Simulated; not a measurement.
# PdS2Cr, r2SCAN +U: a self-consistent calculation at fixed positions

Program: an electronic-structure code (development build), plane waves with its own PAW datasets. The cell is a known structure type with other elements put in, then strained and with its atoms displaced. It was generated, and needn't be a real material.

## Input

Lengths are in Å, energies in eV and positions fractional. Keys for the starting density, mixing and convergence are left out.

```yaml
crystal:
  lattice:
    - [1.706931, 3.056753, 0.056281]
    - [-1.748821, 3.080939, 0.013704]
    - [0.097481, -1.966639, 6.465382]
  atoms:
    - { symbol: Pd, position: [0.092794, 0.99162, 0.993255], spin: 1.0 }
    - { symbol: S, position: [0.203524, 0.055762, 0.416759] }
    - { symbol: S, position: [0.271876, 0.255985, 0.746542] }
    - { symbol: Cr, position: [0.843639, 0.877144, 0.550427], spin: -3.0 }
kpoints:
  mp_grid: { grid: [6, 6, 3], shift: [0.0, 0.5, 0.0] }
magnetization:
  spin_polarized: true
scf:
  occupations: { method: gaussian, width: 0.2493 }
hamiltonian:
  pseudopotentials: { kind: paw }
  xc: r2scan
  hubbard:
    projectors: all-electron-ortho-atomic
    sites: [{ species: Cr, l: d, u_eff: 3.87 }]
basis:
  ecutwfc: 500
```

## Result

- Free energy: -12176.9982 eV per cell, -3044.2495 eV per atom (its zero depends on the PAW datasets)
- Energy extrapolated to zero smearing: -12176.9783 eV per cell
- Valence electrons: 44
- k-points at the start of the run: 54
- Spin: collinear
- Total spin moment of the cell: about -3.5 μB

Electrons near each atom are the smooth valence density's integral over a sphere (radii in Å: Pd 1.40, S 1.32, Cr 1.40). The spheres may overlap, only waves up to 11 Å⁻¹ are summed, and the values aren't ionic charges. The spin moments are the program's own, from other spheres that don't overlap.

| Atom | Electrons | Spin moment, μB |
|---|---|---|
| Pd 1 | 17.14 | 0.01 |
| S 2 | 5.94 | 0.11 |
| S 3 | 5.73 | 0.11 |
| Cr 4 | 14.19 | -2.92 |

Eigenvalues of the Hubbard occupation matrices (spin up; spin down):

- Cr 4 3d: 0.06 0.10 0.11 0.14 0.25; 0.64 0.82 0.93 0.95 0.98

Long-wave Fourier components of the smooth valence density, as its integral over the cell times exp(-iG·r), in electrons:

| h k l | d, Å | Re | Im |
|---|---|---|---|
| 0 0 1 | 6.486 | -0.17 | 7.09 |
| 0 0 2 | 3.243 | 18.8 | -2.32 |
| 1 1 -1 | 3.019 | 16.4 | -9.94 |
| 0 1 0 | 2.988 | 20.7 | 3.73 |
| 1 0 0 | 2.972 | 15.2 | -3.52 |
| 1 1 0 | 2.946 | 5.60 | 1.25 |
| 0 1 -1 | 2.901 | 3.05 | -6.04 |
| 1 0 -1 | 2.833 | 4.85 | -12.6 |
| 1 0 1 | 2.588 | 2.60 | -9.38 |
| 1 1 -2 | 2.567 | 2.26 | -1.47 |
| 0 1 1 | 2.559 | 2.47 | -3.01 |
| 1 1 1 | 2.438 | 6.51 | -12.7 |
| 0 1 -2 | 2.402 | 11.4 | 7.58 |
| 1 0 -2 | 2.334 | 6.12 | 2.40 |

This state isn't known to be the ground state.
